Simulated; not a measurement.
# Pb3YIn5IrTb, a composed functional: a self-consistent calculation at fixed positions

Program: an electronic-structure code (development build), plane waves with its own PAW datasets. The cell is a stack of two films. It was generated, and needn't be a real material.

## Input

Lengths are in Å, energies in eV and positions fractional. Keys for the starting density, mixing and convergence are left out.

```yaml
crystal:
  lattice:
    - [4.773036, 0.065084, -0.156175]
    - [-0.065084, -4.947422, -0.122519]
    - [-0.418973, 0.328683, 12.565863]
  atoms:
    - { symbol: Pb, position: [0.268367, 0.829049, 0.292743] }
    - { symbol: Pb, position: [0.783104, 0.8091, 0.103847] }
    - { symbol: Pb, position: [0.763557, 0.314784, 0.293711] }
    - { symbol: "Y", position: [0.272579, 0.324002, 0.103265] }
    - { symbol: In, position: [0.221234, 0.524955, 0.740871] }
    - { symbol: Ir, position: [0.725762, 0.013769, 0.458873] }
    - { symbol: In, position: [0.729282, 0.524605, 0.913187] }
    - { symbol: In, position: [0.209699, 0.032101, 0.913661] }
    - { symbol: In, position: [0.710779, 0.503791, 0.569736] }
    - { symbol: In, position: [0.21484, 0.012436, 0.573274] }
    - { symbol: Tb, position: [0.713896, 0.019772, 0.740546] }
kpoints:
  mp_grid: { grid: [4, 4, 2], shift: [0.5, 0.5, 0.5] }
magnetization:
  spin_polarized: false
scf:
  occupations: { method: gaussian, width: 0.0487 }
  lower_state_search: "off"
hamiltonian:
  pseudopotentials: { kind: paw }
  xc: { exchange: slater, correlation: vwn5 }
basis:
  ecutwfc: 420
```

## Result

- Free energy: -87239.0771 eV per cell, -7930.8252 eV per atom (its zero depends on the PAW datasets)
- Energy extrapolated to zero smearing: -87239.0266 eV per cell
- Valence electrons: 154
- k-points at the start of the run: 16
- Spin: not polarised

Electrons near each atom are the smooth valence density's integral over a sphere (radii in Å: Pb 1.40, Y 1.40, In 1.40, Ir 1.40, Tb 1.40). The spheres may overlap, only waves up to 11 Å⁻¹ are summed, and the values aren't ionic charges.

| Atom | Electrons |
|---|---|
| Pb 1 | 12.01 |
| Pb 2 | 12.14 |
| Pb 3 | 12.09 |
| Y 4 | 8.89 |
| In 5 | 11.46 |
| Ir 6 | 15.87 |
| In 7 | 11.53 |
| In 8 | 11.56 |
| In 9 | 11.47 |
| In 10 | 11.52 |
| Tb 11 | 16.91 |

Long-wave Fourier components of the smooth valence density, as its integral over the cell times exp(-iG·r), in electrons:

| h k l | d, Å | Re | Im |
|---|---|---|---|
| 0 0 1 | 12.533 | -7.11 | 10.1 |
| 0 0 2 | 6.266 | -4.93 | -1.25 |
| 0 1 0 | 4.941 | 20.0 | -0.02 |
| 1 0 0 | 4.764 | -1.90 | 21.2 |
| 0 1 -1 | 4.681 | -15.1 | 3.16 |
| 1 0 -1 | 4.555 | 3.82 | -10.1 |
| 0 1 1 | 4.517 | -11.1 | 4.25 |
| 1 0 1 | 4.357 | 4.59 | -11.5 |
| 0 0 3 | 4.178 | -2.34 | 2.96 |
| 0 1 -2 | 3.982 | 1.91 | -5.39 |
| 1 0 -2 | 3.921 | 4.18 | 7.98 |
| 0 1 2 | 3.785 | 8.63 | 4.66 |
| 1 0 2 | 3.675 | -2.71 | 6.28 |
| 1 -1 0 | 3.481 | -0.86 | -3.59 |

This state isn't known to be the ground state.
